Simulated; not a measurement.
# Cd2H4O4, a composed functional: a self-consistent calculation at fixed positions

Program: an electronic-structure code (development build), plane waves with its own PAW datasets. The cell is strained, with displaced atoms. It was generated, and needn't be a real material.

## Input

Lengths are in Å, energies in eV and positions fractional. Keys for the starting density, mixing and convergence are left out.

```yaml
crystal:
  lattice:
    - [-0.07712, -0.008343, 3.418555]
    - [5.712445, 0.027358, 0.023224]
    - [2.842352, 5.223698, 1.709013]
  atoms:
    - { symbol: Cd, position: [0.858338, 0.846478, 0.30306] }
    - { symbol: Cd, position: [0.157931, 0.153065, 0.688948] }
    - { symbol: H, position: [0.147026, 0.679162, 0.668306] }
    - { symbol: H, position: [0.838631, 0.355142, 0.312626] }
    - { symbol: H, position: [0.835734, 0.498705, 0.002337] }
    - { symbol: O, position: [0.478307, 0.11953, 0.003145] }
    - { symbol: O, position: [0.223017, 0.611608, 0.558778] }
    - { symbol: O, position: [0.784553, 0.150379, 0.438831] }
    - { symbol: H, position: [0.250182, 0.665898, 0.9985] }
    - { symbol: O, position: [0.945513, 0.69236, 0.001102] }
kpoints:
  mp_grid: { grid: [4, 2, 2], shift: [0, 0, 0] }
magnetization:
  spin_polarized: false
scf:
  occupations: { method: gaussian, width: 0.1024 }
hamiltonian:
  pseudopotentials: { kind: paw }
  xc:
    exchange: pbe
    correlation: pbe
    exx: { coeff: 0.456, omega: 0.335 }
basis:
  ecutwfc: 420
```

## Result

The hybrid ran on the mesh above. Its free energy and density were then corrected to a 6×4×4 mesh, by adding the change that a PBE run showed between the two meshes.

- Free energy: -18851.1988 eV per cell, -1885.1199 eV per atom (its zero depends on the PAW datasets)
- Valence electrons: 68
- k-points at the start of the run: 12
- Spin: not polarised

Electrons near each atom are the smooth valence density's integral over a sphere (radii in Å: Cd 1.40, H 0.66, O 0.95). The spheres may overlap, only waves up to 11 Å⁻¹ are summed, and the values aren't ionic charges.

| Atom | Electrons |
|---|---|
| Cd 1 | 18.68 |
| Cd 2 | 18.59 |
| H 3 | 1.24 |
| H 4 | 0.91 |
| H 5 | 0.65 |
| O 6 | 5.56 |
| O 7 | 5.94 |
| O 8 | 5.82 |
| H 9 | 0.85 |
| O 10 | 5.85 |

Long-wave Fourier components of the smooth valence density, as its integral over the cell times exp(-iG·r), in electrons:

| h k l | d, Å | Re | Im |
|---|---|---|---|
| 0 0 1 | 5.214 | -10.4 | -0.57 |
| 0 1 1 | 5.029 | 17.7 | 0.22 |
| 0 1 0 | 4.989 | 18.8 | 0.90 |
| 1 0 0 | 3.253 | 19.0 | -0.07 |
| 1 0 1 | 3.244 | 17.7 | 0.52 |
| 0 1 2 | 2.982 | -20.1 | 3.82 |
| 1 -1 0 | 2.958 | 15.5 | -3.47 |
| 0 1 -1 | 2.957 | -20.6 | 4.92 |
| 1 1 1 | 2.910 | 12.4 | -0.58 |
| 0 2 1 | 2.856 | 24.9 | 1.87 |
| 0 0 2 | 2.607 | -3.99 | -1.15 |
| 1 -1 -1 | 2.582 | -5.49 | -11.8 |
| 1 -1 1 | 2.563 | -6.24 | -12.2 |
| 1 1 2 | 2.542 | -8.77 | 10.3 |

This state isn't known to be the ground state.
